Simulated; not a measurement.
# Ti5Se8Tl, PBE: a self-consistent calculation at fixed positions

Program: an electronic-structure code (development build), plane waves with its own PAW datasets. The cell is strained, with displaced atoms. It was generated, and needn't be a real material.

## Input

Lengths are in Å, energies in eV and positions fractional. Keys for the starting density, mixing and convergence are left out.

```yaml
crystal:
  lattice:
    - [-0.056041, 3.582827, -0.067526]
    - [9.77875, -1.938209, -0.31614]
    - [2.638559, 0.131645, -9.088044]
  atoms:
    - { symbol: Ti, position: [0.1821, 0.288369, 0.496855] }
    - { symbol: Ti, position: [0.813913, 0.689744, 0.468836] }
    - { symbol: Ti, position: [0.843804, 0.567549, 0.832316] }
    - { symbol: Ti, position: [0.230882, 0.407556, 0.141318] }
    - { symbol: Se, position: [0.661065, 0.31864, 0.025147] }
    - { symbol: Se, position: [0.313091, 0.650515, 0.023796] }
    - { symbol: Se, position: [0.963105, 0.836389, 0.693714] }
    - { symbol: Se, position: [0.015297, 0.135428, 0.377457] }
    - { symbol: Ti, position: [0.521925, 0.960692, 0.530259] }
    - { symbol: Se, position: [0.298279, 0.522144, 0.64262] }
    - { symbol: Se, position: [0.81294, 0.481475, 0.340942] }
    - { symbol: Se, position: [0.520931, 0.177406, 0.683504] }
    - { symbol: Se, position: [0.355951, 0.822835, 0.31881] }
    - { symbol: Tl, position: [0.055868, 0.970536, 0.996435] }
kpoints:
  mp_grid: { grid: [5, 2, 2], shift: [0.5, 0.0, 0.0] }
magnetization:
  spin_polarized: false
scf:
  occupations: { method: fermi_dirac }
  lower_state_search: "off"
hamiltonian:
  pseudopotentials: { kind: paw }
  xc: pbe
basis:
  ecutwfc: 420
```

## Result

- Free energy: -67707.1788 eV per cell, -4836.2271 eV per atom (its zero depends on the PAW datasets)
- Energy extrapolated to zero smearing: -67706.9924 eV per cell
- Valence electrons: 201
- k-points at the start of the run: 12
- Spin: not polarised

Electrons near each atom are the smooth valence density's integral over a sphere (radii in Å: Ti 1.40, Se 1.40, Tl 1.40). The spheres may overlap, only waves up to 11 Å⁻¹ are summed, and the values aren't ionic charges.

| Atom | Electrons |
|---|---|
| Ti 1 | 11.28 |
| Ti 2 | 11.09 |
| Ti 3 | 10.82 |
| Ti 4 | 11.11 |
| Se 5 | 15.24 |
| Se 6 | 15.11 |
| Se 7 | 15.22 |
| Se 8 | 15.42 |
| Ti 9 | 11.06 |
| Se 10 | 15.17 |
| Se 11 | 15.10 |
| Se 12 | 15.11 |
| Se 13 | 15.20 |
| Tl 14 | 11.13 |

Long-wave Fourier components of the smooth valence density, as the integral over the cell of the density times exp(-iG·r), in electrons:

| h k l | d, Å | Re | Im |
|---|---|---|---|
| 0 1 0 | 9.261 | -18.0 | 3.38 |
| 0 0 1 | 8.982 | -25.0 | -0.75 |
| 0 1 1 | 7.783 | -22.1 | 5.44 |
| 0 1 -1 | 5.625 | -9.66 | -4.58 |
| 0 2 1 | 4.771 | 18.8 | 8.62 |
| 0 1 2 | 4.655 | -7.30 | -2.48 |
| 0 2 0 | 4.630 | 0.53 | 2.86 |
| 0 0 2 | 4.491 | 19.0 | -4.29 |
| 0 2 2 | 3.892 | 8.25 | -2.81 |
| 0 2 -1 | 3.673 | -10.7 | 3.97 |
| 0 1 -2 | 3.619 | 7.71 | -12.1 |
| 1 -1 0 | 3.542 | -4.17 | -8.65 |
| 1 0 0 | 3.488 | 5.77 | -10.4 |
| 1 0 1 | 3.364 | -9.97 | -7.27 |

This state isn't known to be the ground state.
